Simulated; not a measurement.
# Rh3In3Gd3, PBE: a self-consistent calculation at fixed positions

Program: an electronic-structure code (development build), plane waves with its own PAW datasets. The cell is disordered. It was generated, and needn't be a real material.

## Input

Lengths are in Å, energies in eV and positions fractional. Keys for the starting density, mixing and convergence are left out.

```yaml
crystal:
  lattice:
    - [5.633676, 0.183838, -1.261929]
    - [0.741497, 6.655643, 0.626441]
    - [-0.787935, 0.970565, 6.140853]
  atoms:
    - { symbol: Rh, position: [0.525965, 0.49335, 0.90206] }
    - { symbol: Rh, position: [0.051243, 0.869212, 0.425429] }
    - { symbol: Rh, position: [0.040924, 0.623366, 0.82649] }
    - { symbol: In, position: [0.304098, 0.592012, 0.287849] }
    - { symbol: In, position: [0.971405, 0.228188, 0.064055] }
    - { symbol: In, position: [0.120926, 0.056381, 0.771164] }
    - { symbol: Gd, position: [0.506414, 0.01193, 0.361943] }
    - { symbol: Gd, position: [0.681209, 0.899525, 0.943132] }
    - { symbol: Gd, position: [0.859951, 0.468168, 0.398018] }
kpoints:
  mp_grid: { grid: [4, 3, 3], shift: [0.5, 0.5, 0.0] }
magnetization:
  spin_polarized: false
scf:
  occupations: { method: fermi_dirac }
  lower_state_search: "off"
hamiltonian:
  pseudopotentials: { kind: paw }
  xc: pbe
basis:
  ecutwfc: 420
```

## Result

- Free energy: -63979.2400 eV per cell, -7108.8044 eV per atom (its zero depends on the PAW datasets)
- Energy extrapolated to zero smearing: -63977.9507 eV per cell
- Valence electrons: 144
- k-points at the start of the run: 18
- Spin: not polarised

Electrons near each atom are the smooth valence density's integral over a sphere (radii in Å: Rh 1.40, In 1.40, Gd 1.40). The spheres may overlap, only waves up to 11 Å⁻¹ are summed, and the values aren't ionic charges.

| Atom | Electrons |
|---|---|
| Rh 1 | 15.98 |
| Rh 2 | 16.24 |
| Rh 3 | 16.12 |
| In 4 | 11.54 |
| In 5 | 11.67 |
| In 6 | 11.61 |
| Gd 7 | 15.86 |
| Gd 8 | 15.94 |
| Gd 9 | 15.92 |

Long-wave Fourier components of the smooth valence density, as its integral over the cell times exp(-iG·r), in electrons:

| h k l | d, Å | Re | Im |
|---|---|---|---|
| 0 1 0 | 6.395 | -0.30 | 17.3 |
| 0 0 1 | 5.661 | 7.04 | -4.24 |
| 1 0 0 | 5.324 | 16.8 | 3.87 |
| 0 1 1 | 5.017 | -11.7 | -8.20 |
| 1 0 -1 | 4.890 | -10.3 | 2.18 |
| 1 1 0 | 4.601 | 2.03 | 0.46 |
| 1 -1 -1 | 3.990 | 11.9 | 7.57 |
| 1 1 -1 | 3.788 | 4.88 | 0.20 |
| 0 1 -1 | 3.738 | -3.27 | -2.30 |
| 1 -1 0 | 3.721 | -7.02 | -2.26 |
| 1 1 1 | 3.387 | -2.19 | 2.88 |
| 1 0 1 | 3.312 | -7.59 | 14.7 |
| 0 2 1 | 3.208 | 0.28 | -8.39 |
| 0 2 0 | 3.197 | 36.7 | -0.53 |

This state isn't known to be the ground state.
